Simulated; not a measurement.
# Fe2C2O6, r2SCAN: a self-consistent calculation at fixed positions

Program: an electronic-structure code (development build), plane waves with its own PAW datasets. The cell matches entry 9014761 of the Crystallography Open Database, at 1.016 times its volume per atom.

## Input

Lengths are in Å, energies in eV and positions fractional. Keys for the starting density, mixing and convergence are left out.

```yaml
crystal:
  lattice:
    - [2.30595188, 1.33133908, 4.77847322]
    - [-2.30595188, 1.33133908, 4.77847322]
    - [0.0, -2.66268822, 4.77847322]
  atoms:
    - { symbol: Fe, position: [0.0, 0.0, 0.0], spin: 4.0 }
    - { symbol: Fe, position: [0.5, 0.5, 0.5], spin: 4.0 }
    - { symbol: C, position: [0.25, 0.25, 0.25] }
    - { symbol: C, position: [0.75, 0.75, 0.75] }
    - { symbol: O, position: [0.5279, 0.9721, 0.25] }
    - { symbol: O, position: [0.25, 0.5279, 0.9721] }
    - { symbol: O, position: [0.9721, 0.25, 0.5279] }
    - { symbol: O, position: [0.4721, 0.0279, 0.75] }
    - { symbol: O, position: [0.75, 0.4721, 0.0279] }
    - { symbol: O, position: [0.0279, 0.75, 0.4721] }
kpoints:
  mp_grid: { grid: [5, 5, 5], shift: [0.0, 0.0, 0.0] }
magnetization:
  spin_polarized: true
scf:
  occupations: { method: fermi_dirac }
hamiltonian:
  pseudopotentials: { kind: paw }
  xc: r2scan
basis:
  ecutwfc: 500
```

## Result

- Free energy: -12885.0031 eV per cell, -1288.5003 eV per atom (its zero depends on the PAW datasets)
- Energy extrapolated to zero smearing: -12884.9962 eV per cell
- Valence electrons: 76
- k-points at the start of the run: 63 (the crystal's symmetry wasn't imposed)
- Spin: collinear
- Total spin moment of the cell: about 8.0 μB

Electrons near each atom are the smooth valence density's integral over a sphere (radii in Å: Fe 1.40, C 1.06, O 0.95). The spheres may overlap, only waves up to 11 Å⁻¹ are summed, and the values aren't ionic charges. The spin moments are the program's own, from other spheres that don't overlap.

| Atom | Electrons | Spin moment, μB |
|---|---|---|
| Fe 1 | 15.65 | 3.41 |
| Fe 2 | 15.65 | 3.41 |
| C 3 | 6.01 | 0.01 |
| C 4 | 6.01 | 0.01 |
| O 5 | 6.06 | 0.06 |
| O 6 | 6.06 | 0.06 |
| O 7 | 6.06 | 0.06 |
| O 8 | 6.06 | 0.06 |
| O 9 | 6.06 | 0.06 |
| O 10 | 6.06 | 0.06 |

Long-wave Fourier components of the smooth valence density, as its integral over the cell times exp(-iG·r), in electrons:

| h k l | d, Å | Re | Im |
|---|---|---|---|
| 0 0 1 | 3.848 | -0.03 | 0.00 |
| 0 1 0 | 3.848 | 0.03 | 0.00 |
| 0 1 1 | 3.489 | 13.4 | 0.00 |
| 1 0 1 | 3.489 | 13.5 | 0.00 |
| 1 1 0 | 3.489 | 13.5 | 0.00 |
| 1 1 2 | 2.667 | 30.0 | 0.00 |
| 1 2 1 | 2.667 | 30.0 | 0.00 |
| 2 1 1 | 2.667 | 30.0 | 0.00 |
| 2 2 2 | 2.389 | -5.73 | 0.00 |
| 2 1 2 | 2.329 | -0.17 | 0.00 |
| 2 2 1 | 2.329 | 0.17 | 0.00 |
| 1 0 -1 | 2.306 | 12.4 | 0.00 |
| 0 1 -1 | 2.306 | 12.5 | 0.00 |
| 1 -1 0 | 2.306 | 12.4 | 0.00 |

A later search on this cell and these settings reached a state 2.7 meV per atom lower, so the state above isn't the ground state.
